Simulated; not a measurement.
# Na2C4Cu2N4, a composed functional: a self-consistent calculation at fixed positions

Program: an electronic-structure code (development build), plane waves with its own PAW datasets. The cell is a known structure type with other elements put in, at an estimated volume. It was generated, and needn't be a real material.

## Input

Lengths are in Å, energies in eV and positions fractional. Keys for the starting density, mixing and convergence are left out.

```yaml
crystal:
  lattice:
    - [0.0, 3.565049, 0.0]
    - [3.157615, -1.782524, 0.0]
    - [0.596247, 0.0, -16.657619]
  atoms:
    - { symbol: Na, position: [0.9611, 0.0, 0.25] }
    - { symbol: Na, position: [0.0389, 0.0, 0.75] }
    - { symbol: C, position: [0.8008, 0.3862, 0.8911] }
    - { symbol: C, position: [0.4146, 0.6138, 0.6089] }
    - { symbol: C, position: [0.1992, 0.6138, 0.1089] }
    - { symbol: C, position: [0.5854, 0.3862, 0.3911] }
    - { symbol: Cu, position: [0.5, 0.5, 0.5] }
    - { symbol: Cu, position: [0.0, 0.5, 0.0] }
    - { symbol: "N", position: [0.693, 0.3216, 0.8282] }
    - { symbol: "N", position: [0.3714, 0.6784, 0.6718] }
    - { symbol: "N", position: [0.307, 0.6784, 0.1718] }
    - { symbol: "N", position: [0.6286, 0.3216, 0.3282] }
kpoints:
  mp_grid: { grid: [6, 6, 1], shift: [0.0, 0.5, 0.0] }
magnetization:
  spin_polarized: false
scf:
  occupations: { method: fermi_dirac }
  lower_state_search: "off"
hamiltonian:
  pseudopotentials: { kind: paw }
  xc:
    exchange: { pbe: { weight: 1.0, kappa: 1.248, mu: 0.1671 } }
    correlation: lyp
total_charge: 1
basis:
  ecutwfc: 420
```

## Result

- Free energy: -18700.7676 eV per cell, -1558.3973 eV per atom (its zero depends on the PAW datasets)
- Energy extrapolated to zero smearing: -18700.6964 eV per cell
- Valence electrons: 91
- k-points at the start of the run: 12
- Spin: not polarised

Electrons near each atom are the smooth valence density's integral over a sphere (radii in Å: Na 1.40, C 1.06, Cu 1.40, N 1.02). The spheres may overlap, only waves up to 11 Å⁻¹ are summed, and the values aren't ionic charges.

| Atom | Electrons |
|---|---|
| Na 1 | 8.31 |
| Na 2 | 8.31 |
| C 3 | 4.82 |
| C 4 | 4.82 |
| C 5 | 4.82 |
| C 6 | 4.82 |
| Cu 7 | 18.49 |
| Cu 8 | 18.49 |
| N 9 | 5.44 |
| N 10 | 5.44 |
| N 11 | 5.44 |
| N 12 | 5.44 |

Long-wave Fourier components of the smooth valence density, as its integral over the cell times exp(-iG·r), in electrons:

| h k l | d, Å | Re | Im |
|---|---|---|---|
| 0 0 2 | 8.329 | 11.6 | 0.00 |
| 0 0 4 | 4.164 | 30.1 | 0.00 |
| 0 1 0 | 3.156 | -29.5 | 0.00 |
| 1 0 0 | 3.104 | 3.19 | 0.00 |
| 1 -1 0 | 3.104 | 3.19 | 0.00 |
| 1 -1 -1 | 3.061 | -35.3 | 0.00 |
| 1 0 1 | 3.061 | 35.3 | 0.00 |
| 1 0 -1 | 3.042 | 33.8 | 0.00 |
| 1 -1 1 | 3.042 | -33.8 | 0.00 |
| 0 1 2 | 2.986 | -24.5 | 0.00 |
| 1 0 2 | 2.925 | -24.9 | 0.00 |
| 1 -1 -2 | 2.925 | -24.9 | 0.00 |
| 0 1 -2 | 2.917 | -55.7 | 0.00 |
| 1 0 -2 | 2.892 | 6.00 | 0.00 |

This state isn't known to be the ground state.
